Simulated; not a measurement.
# KAsO2, Hartree-Fock: a self-consistent calculation at fixed positions

Program: an electronic-structure code (development build), plane waves with its own PAW datasets. The cell is a known structure type with other elements put in, then strained and with its atoms displaced. It was generated, and needn't be a real material.

## Input

Lengths are in Å, energies in eV and positions fractional. Keys for the starting density, mixing and convergence are left out.

```yaml
crystal:
  lattice:
    - [3.415836, 0.014584, -0.092931]
    - [-1.695288, 2.980281, 0.076893]
    - [-1.860352, 1.047788, 5.993565]
  atoms:
    - { symbol: K, position: [0.917311, 0.945018, 0.027823] }
    - { symbol: As, position: [0.588916, 0.560502, 0.501934] }
    - { symbol: O, position: [0.246893, 0.733966, 0.724381] }
    - { symbol: O, position: [0.728856, 0.246993, 0.256298] }
kpoints:
  mp_grid: { grid: [4, 4, 2], shift: [0, 0, 0] }
magnetization:
  spin_polarized: false
scf:
  occupations: { method: fermi_dirac, width: 0.0546 }
hamiltonian:
  pseudopotentials: { kind: paw }
  xc: hf
basis:
  ecutwfc: 420
```

## Result

The hybrid ran on the mesh above. Its free energy and density were then corrected to a 6×6×3 mesh, by adding the change that a PBE run showed between the two meshes.

- Free energy: -7452.8303 eV per cell, -1863.2076 eV per atom (its zero depends on the PAW datasets)
- Valence electrons: 36
- k-points at the start of the run: 20
- Spin: not polarised

Electrons near each atom are the smooth valence density's integral over a sphere (radii in Å: K 1.40, As 1.40, O 0.95). The spheres may overlap, only waves up to 11 Å⁻¹ are summed, and the values aren't ionic charges.

| Atom | Electrons |
|---|---|
| K 1 | 8.05 |
| As 2 | 13.19 |
| O 3 | 5.64 |
| O 4 | 5.67 |

Long-wave Fourier components of the smooth valence density, as the integral over the cell of the density times exp(-iG·r), in electrons:

| h k l | d, Å | Re | Im |
|---|---|---|---|
| 0 0 1 | 5.930 | -6.67 | -1.24 |
| 0 0 2 | 2.965 | 5.52 | -2.99 |
| 1 -1 -1 | 2.938 | -3.03 | 3.17 |
| 0 1 0 | 2.936 | -4.61 | 5.07 |
| 1 0 0 | 2.917 | -4.33 | 7.33 |
| 1 0 -1 | 2.853 | 3.07 | -1.89 |
| 0 1 1 | 2.849 | 4.81 | -3.77 |
| 1 -1 0 | 2.755 | 5.12 | -0.94 |
| 1 -1 -2 | 2.526 | 20.0 | 0.00 |
| 0 1 -1 | 2.456 | 19.4 | -0.96 |
| 1 0 1 | 2.432 | 18.6 | -1.99 |
| 1 0 -2 | 2.324 | -2.76 | 6.90 |
| 0 1 2 | 2.311 | -2.04 | 3.46 |
| 1 -1 1 | 2.211 | -4.16 | 1.49 |

This state isn't known to be the ground state.
